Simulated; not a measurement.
# Cs2Cu4Al6, PBE with spin-orbit coupling: a self-consistent calculation at fixed positions

Program: an electronic-structure code (development build), plane waves with its own PAW datasets. The cell is a known structure type with other elements put in, at an estimated volume. It was generated, and needn't be a real material.

## Input

Lengths are in Å, energies in eV and positions fractional. Keys for the starting density, mixing and convergence are left out.

```yaml
crystal:
  lattice:
    - [4.371095, 5.467743, 0.0]
    - [4.371095, -5.467743, 0.0]
    - [0.0, 0.0, -5.148308]
  atoms:
    - { symbol: Cs, position: [0.678, 0.322, 0.75] }
    - { symbol: Cs, position: [0.322, 0.678, 0.25] }
    - { symbol: Cu, position: [0.844, 0.844, 0.0] }
    - { symbol: Cu, position: [0.156, 0.156, 0.5] }
    - { symbol: Cu, position: [0.156, 0.156, 0.0] }
    - { symbol: Cu, position: [0.844, 0.844, 0.5] }
    - { symbol: Al, position: [0.1181, 0.8819, 0.75] }
    - { symbol: Al, position: [0.8819, 0.1181, 0.25] }
    - { symbol: Al, position: [0.596, 0.8332, 0.75] }
    - { symbol: Al, position: [0.404, 0.1668, 0.25] }
    - { symbol: Al, position: [0.8332, 0.596, 0.25] }
    - { symbol: Al, position: [0.1668, 0.404, 0.75] }
kpoints:
  mp_grid: { grid: [3, 3, 4], shift: [0.5, 0.5, 0.5] }
magnetization:
  noncollinear: true
  spin_orbit: true
scf:
  occupations: { method: fermi_dirac, width: 0.1118 }
hamiltonian:
  pseudopotentials: { kind: paw_fr }
  xc: pbe
basis:
  ecutwfc: 420
```

## Result

- Free energy: -41068.5903 eV per cell, -3422.3825 eV per atom (its zero depends on the PAW datasets)
- Energy extrapolated to zero smearing: -41068.4672 eV per cell
- Valence electrons: 112
- k-points at the start of the run: 8
- Spin: spinor wavefunctions, with every site's spin moment under 0.01 μB

Electrons near each atom are the smooth valence density's integral over a sphere (radii in Å: Cs 1.40, Cu 1.40, Al 1.40). The spheres may overlap, only waves up to 11 Å⁻¹ are summed, and the values aren't ionic charges.

| Atom | Electrons |
|---|---|
| Cs 1 | 6.76 |
| Cs 2 | 6.76 |
| Cu 3 | 19.16 |
| Cu 4 | 19.16 |
| Cu 5 | 19.16 |
| Cu 6 | 19.16 |
| Al 7 | 2.37 |
| Al 8 | 2.37 |
| Al 9 | 2.32 |
| Al 10 | 2.32 |
| Al 11 | 2.32 |
| Al 12 | 2.32 |

Long-wave Fourier components of the smooth valence density, as its integral over the cell times exp(-iG·r), in electrons:

| h k l | d, Å | Re | Im |
|---|---|---|---|
| 1 0 0 | 6.828 | 35.6 | 0.00 |
| 0 1 0 | 6.828 | 35.6 | 0.00 |
| 1 -1 0 | 5.468 | 62.8 | 0.00 |
| 1 1 0 | 4.371 | -17.2 | 0.00 |
| 0 1 1 | 4.111 | 6.29 | 0.00 |
| 0 1 -1 | 4.111 | -6.29 | 0.00 |
| 1 0 1 | 4.111 | -6.29 | 0.00 |
| 1 0 -1 | 4.111 | 6.29 | 0.00 |
| 1 -1 1 | 3.748 | 4.86 | 0.00 |
| 1 -1 -1 | 3.748 | -4.86 | 0.00 |
| 2 0 0 | 3.414 | -28.2 | 0.00 |
| 0 2 0 | 3.414 | -28.2 | 0.00 |
| 1 -2 0 | 3.364 | 40.8 | 0.00 |
| 2 -1 0 | 3.364 | 40.8 | 0.00 |

This state isn't known to be the ground state.
